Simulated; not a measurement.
# SeO2Li2, r2SCAN: a self-consistent calculation at fixed positions

Program: an electronic-structure code (development build), plane waves with its own PAW datasets. The cell is a known structure type with other elements put in, at an estimated volume. It was generated, and needn't be a real material.

## Input

Lengths are in Å, energies in eV and positions fractional. Keys for the starting density, mixing and convergence are left out.

```yaml
crystal:
  lattice:
    - [3.34433, 0.0, 0.0]
    - [-1.672165, 2.896278, 0.0]
    - [0.0, 0.0, 5.918419]
  atoms:
    - { symbol: Se, position: [0.0, 0.0, 0.0] }
    - { symbol: O, position: [0.3333, 0.6667, 0.62] }
    - { symbol: O, position: [0.6667, 0.3333, 0.38] }
    - { symbol: Li, position: [0.3333, 0.6667, 0.29] }
    - { symbol: Li, position: [0.6667, 0.3333, 0.71] }
kpoints:
  mp_grid: { grid: [6, 6, 3], shift: [0.0, 0.0, 0.5] }
magnetization:
  spin_polarized: false
scf:
  occupations: { method: cold, width: 0.0163 }
  lower_state_search: "off"
hamiltonian:
  pseudopotentials: { kind: paw }
  xc: r2scan
basis:
  ecutwfc: 500
```

## Result

- Free energy: -7021.9831 eV per cell, -1404.3966 eV per atom (its zero depends on the PAW datasets)
- Energy extrapolated to zero smearing: -7021.9830 eV per cell
- Valence electrons: 34
- k-points at the start of the run: 34
- Spin: not polarised

Electrons near each atom are the smooth valence density's integral over a sphere (radii in Å: Se 1.40, O 0.95, Li 1.40). The spheres may overlap, only waves up to 11 Å⁻¹ are summed, and the values aren't ionic charges.

| Atom | Electrons |
|---|---|
| Se 1 | 14.69 |
| O 2 | 5.38 |
| O 3 | 5.38 |
| Li 4 | 3.71 |
| Li 5 | 3.71 |

Long-wave Fourier components of the smooth valence density, as its integral over the cell times exp(-iG·r), in electrons:

| h k l | d, Å | Re | Im |
|---|---|---|---|
| 0 0 1 | 5.918 | 4.72 | 0.00 |
| 0 0 2 | 2.959 | 7.96 | 0.00 |
| 0 1 0 | 2.896 | 4.41 | 0.00 |
| 1 0 0 | 2.896 | 4.41 | 0.00 |
| 1 -1 0 | 2.896 | 4.40 | 0.00 |
| 0 1 1 | 2.602 | 11.3 | 0.00 |
| 0 1 -1 | 2.602 | 14.8 | 0.00 |
| 1 0 1 | 2.602 | 14.8 | 0.00 |
| 1 0 -1 | 2.602 | 11.3 | 0.00 |
| 1 -1 1 | 2.602 | 11.3 | 0.00 |
| 1 -1 -1 | 2.602 | 14.9 | 0.00 |
| 0 1 2 | 2.070 | 13.2 | 0.00 |
| 0 1 -2 | 2.070 | 5.20 | 0.00 |
| 1 0 2 | 2.070 | 5.20 | 0.00 |

This state isn't known to be the ground state.
